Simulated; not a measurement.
# Cu2S2, HSE06: a self-consistent calculation at fixed positions

Program: an electronic-structure code (development build), plane waves with its own PAW datasets. The cell is a known structure type with other elements put in, at an estimated volume. It was generated, and needn't be a real material.

## Input

Lengths are in Å, energies in eV and positions fractional. Keys for the starting density, mixing and convergence are left out.

```yaml
crystal:
  lattice:
    - [1.756408, 3.042185, 0.0]
    - [-1.756408, 3.042185, 0.0]
    - [0.0, 0.0, 5.602534]
  atoms:
    - { symbol: Cu, position: [0.33333, 0.33334, 0.0] }
    - { symbol: Cu, position: [0.66666, 0.66667, 0.5] }
    - { symbol: S, position: [0.33333, 0.33334, 0.385] }
    - { symbol: S, position: [0.66666, 0.66667, 0.885] }
kpoints:
  mp_grid: { grid: [4, 4, 2], shift: [0, 0, 0] }
magnetization:
  spin_polarized: false
scf:
  occupations: { method: fermi_dirac, width: 0.011 }
hamiltonian:
  pseudopotentials: { kind: paw }
  xc: hse06
basis:
  ecutwfc: 420
```

## Result

The hybrid ran on the mesh above. Its free energy and density were then corrected to a 6×6×3 mesh, by adding the change that a PBE run showed between the two meshes.

- Free energy: -15053.0759 eV per cell, -3763.2690 eV per atom (its zero depends on the PAW datasets)
- Valence electrons: 50
- k-points at the start of the run: 8
- Spin: not polarised

Electrons near each atom are the smooth valence density's integral over a sphere (radii in Å: Cu 1.40, S 1.32). The spheres may overlap, only waves up to 11 Å⁻¹ are summed, and the values aren't ionic charges.

| Atom | Electrons |
|---|---|
| Cu 1 | 19.47 |
| Cu 2 | 19.47 |
| S 3 | 5.75 |
| S 4 | 5.75 |

Long-wave Fourier components of the smooth valence density, as its integral over the cell times exp(-iG·r), in electrons:

| h k l | d, Å | Re | Im |
|---|---|---|---|
| 0 1 0 | 3.042 | -17.3 | 0.00 |
| 1 0 0 | 3.042 | -17.3 | 0.00 |
| 1 1 0 | 3.042 | -17.3 | 0.00 |
| 0 0 2 | 2.801 | 28.8 | 4.53 |
| 0 1 1 | 2.674 | -2.38 | -21.1 |
| 0 1 -1 | 2.674 | 2.38 | -21.1 |
| 1 0 1 | 2.674 | -2.38 | -21.1 |
| 1 0 -1 | 2.674 | 2.38 | -21.1 |
| 1 1 1 | 2.674 | 2.38 | 21.1 |
| 1 1 -1 | 2.674 | -2.38 | 21.1 |
| 0 1 2 | 2.061 | -11.8 | -0.92 |
| 0 1 -2 | 2.061 | -11.8 | 0.92 |
| 1 0 2 | 2.061 | -11.8 | -0.92 |
| 1 0 -2 | 2.061 | -11.8 | 0.92 |

This state isn't known to be the ground state.
